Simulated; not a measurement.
# Ge2Lu, a composed functional: a self-consistent calculation at fixed positions

Program: an electronic-structure code (development build), plane waves with its own PAW datasets. The cell is a known structure type with other elements put in, at an estimated volume, with no exact symmetry. It was generated, and needn't be a real material.

## Input

Lengths are in Å, energies in eV and positions fractional. Keys for the starting density, mixing and convergence are left out.

```yaml
crystal:
  lattice:
    - [4.04548059, 0.06506744, -0.09007139]
    - [-1.96639044, 3.4342089, 0.07794795]
    - [-0.09729559, 0.04105266, 4.20972568]
  atoms:
    - { symbol: Ge, position: [0.332647, 0.660249, 0.489791] }
    - { symbol: Ge, position: [0.664357, 0.316137, 0.508785] }
    - { symbol: Lu, position: [0.005899, 0.988386, 0.007897] }
kpoints:
  mp_grid: { grid: [5, 5, 4], shift: [0.0, 0.0, 0.5] }
magnetization:
  spin_polarized: false
scf:
  occupations: { method: gaussian, width: 0.0369 }
  lower_state_search: "off"
hamiltonian:
  pseudopotentials: { kind: paw }
  xc: { exchange: slater, correlation: lyp }
basis:
  ecutwfc: 420
```

## Result

- Free energy: -22759.9188 eV per cell, -7586.6396 eV per atom (its zero depends on the PAW datasets)
- Energy extrapolated to zero smearing: -22759.9181 eV per cell
- Valence electrons: 53
- k-points at the start of the run: 50
- Spin: not polarised

Electrons near each atom are the smooth valence density's integral over a sphere (radii in Å: Ge 1.40, Lu 1.40). The spheres may overlap, only waves up to 11 Å⁻¹ are summed, and the values aren't ionic charges.

| Atom | Electrons |
|---|---|
| Ge 1 | 13.37 |
| Ge 2 | 13.36 |
| Lu 3 | 22.92 |

Long-wave Fourier components of the smooth valence density, as the integral over the cell of the density times exp(-iG·r), in electrons:

| h k l | d, Å | Re | Im |
|---|---|---|---|
| 0 0 1 | 4.206 | -2.51 | -1.10 |
| 1 0 0 | 3.542 | 8.02 | -0.80 |
| 0 1 0 | 3.465 | 8.63 | 0.62 |
| 1 -1 0 | 3.442 | 7.40 | -1.32 |
| 1 0 -1 | 2.750 | 26.5 | 0.26 |
| 1 -1 -1 | 2.730 | 24.8 | -1.57 |
| 0 1 1 | 2.701 | 25.5 | 1.12 |
| 1 0 1 | 2.670 | 24.0 | -1.27 |
| 0 1 -1 | 2.648 | 23.1 | 2.45 |
| 1 -1 1 | 2.602 | 25.5 | -3.09 |
| 0 0 2 | 2.103 | 28.1 | -1.17 |
| 1 1 0 | 2.034 | 27.5 | 1.69 |
| 2 -1 0 | 2.020 | 27.2 | -2.67 |
| 1 -2 0 | 1.977 | 26.5 | -4.25 |

This state isn't known to be the ground state.
